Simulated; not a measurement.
# Rh3B2Ho, PBE: a self-consistent calculation at fixed positions

Program: an electronic-structure code (development build), plane waves with its own PAW datasets. The cell is a known structure type with other elements put in, at an estimated volume. It was generated, and needn't be a real material.

## Input

Lengths are in Å, energies in eV and positions fractional. Keys for the starting density, mixing and convergence are left out.

```yaml
crystal:
  lattice:
    - [5.41188616, 0.0, 0.0]
    - [-2.70594308, 4.68683544, 0.0]
    - [0.0, 0.0, 3.10017661]
  atoms:
    - { symbol: Rh, position: [0.5, 0.0, 0.5], spin: 1.0 }
    - { symbol: Rh, position: [0.5, 0.5, 0.5], spin: 1.0 }
    - { symbol: Rh, position: [0.0, 0.5, 0.5], spin: 1.0 }
    - { symbol: B, position: [0.3333, 0.6667, 0.0] }
    - { symbol: B, position: [0.6666, 0.3333, 0.0] }
    - { symbol: Ho, position: [0.0, 0.0, 0.0], spin: 4.0 }
kpoints:
  mp_grid: { grid: [4, 4, 6], shift: [0.0, 0.0, 0.5] }
magnetization:
  spin_polarized: true
scf:
  occupations: { method: gaussian, width: 0.0108 }
hamiltonian:
  pseudopotentials: { kind: paw }
  xc: pbe
basis:
  ecutwfc: 420
```

## Result

- Free energy: -30843.8425 eV per cell, -5140.6404 eV per atom (its zero depends on the PAW datasets)
- Energy extrapolated to zero smearing: -30843.8422 eV per cell
- Valence electrons: 78
- k-points at the start of the run: 48 (the crystal's symmetry wasn't imposed)
- Spin: collinear
- Total spin moment of the cell: about 3.7 μB

Electrons near each atom are the smooth valence density's integral over a sphere (radii in Å: Rh 1.40, B 1.15, Ho 1.40). The spheres may overlap, only waves up to 11 Å⁻¹ are summed, and the values aren't ionic charges. The spin moments are the program's own, from other spheres that don't overlap.

| Atom | Electrons | Spin moment, μB |
|---|---|---|
| Rh 1 | 16.66 | 0.01 |
| Rh 2 | 16.66 | 0.01 |
| Rh 3 | 16.66 | 0.01 |
| B 4 | 3.02 | -0.01 |
| B 5 | 3.02 | -0.01 |
| Ho 6 | 18.93 | 3.67 |

Long-wave Fourier components of the smooth valence density, as its integral over the cell times exp(-iG·r), in electrons:

| h k l | d, Å | Re | Im |
|---|---|---|---|
| 0 1 0 | 4.687 | 0.96 | 0.00 |
| 1 0 0 | 4.687 | 0.96 | 0.00 |
| 1 -1 0 | 4.687 | 0.96 | 0.00 |
| 0 0 1 | 3.100 | -16.3 | 0.00 |
| 1 1 0 | 2.706 | 4.83 | 0.00 |
| 1 -2 0 | 2.706 | 4.84 | 0.00 |
| 2 -1 0 | 2.706 | 4.84 | 0.00 |
| 0 1 1 | 2.586 | 20.3 | 0.00 |
| 0 1 -1 | 2.586 | 20.3 | 0.00 |
| 1 0 1 | 2.586 | 20.3 | 0.00 |
| 1 0 -1 | 2.586 | 20.3 | 0.00 |
| 1 -1 1 | 2.586 | 20.3 | 0.00 |
| 1 -1 -1 | 2.586 | 20.3 | 0.00 |
| 0 2 0 | 2.343 | 35.0 | 0.00 |

This state isn't known to be the ground state. An open f shell has many self-consistent states, and a run often ends in a higher one.
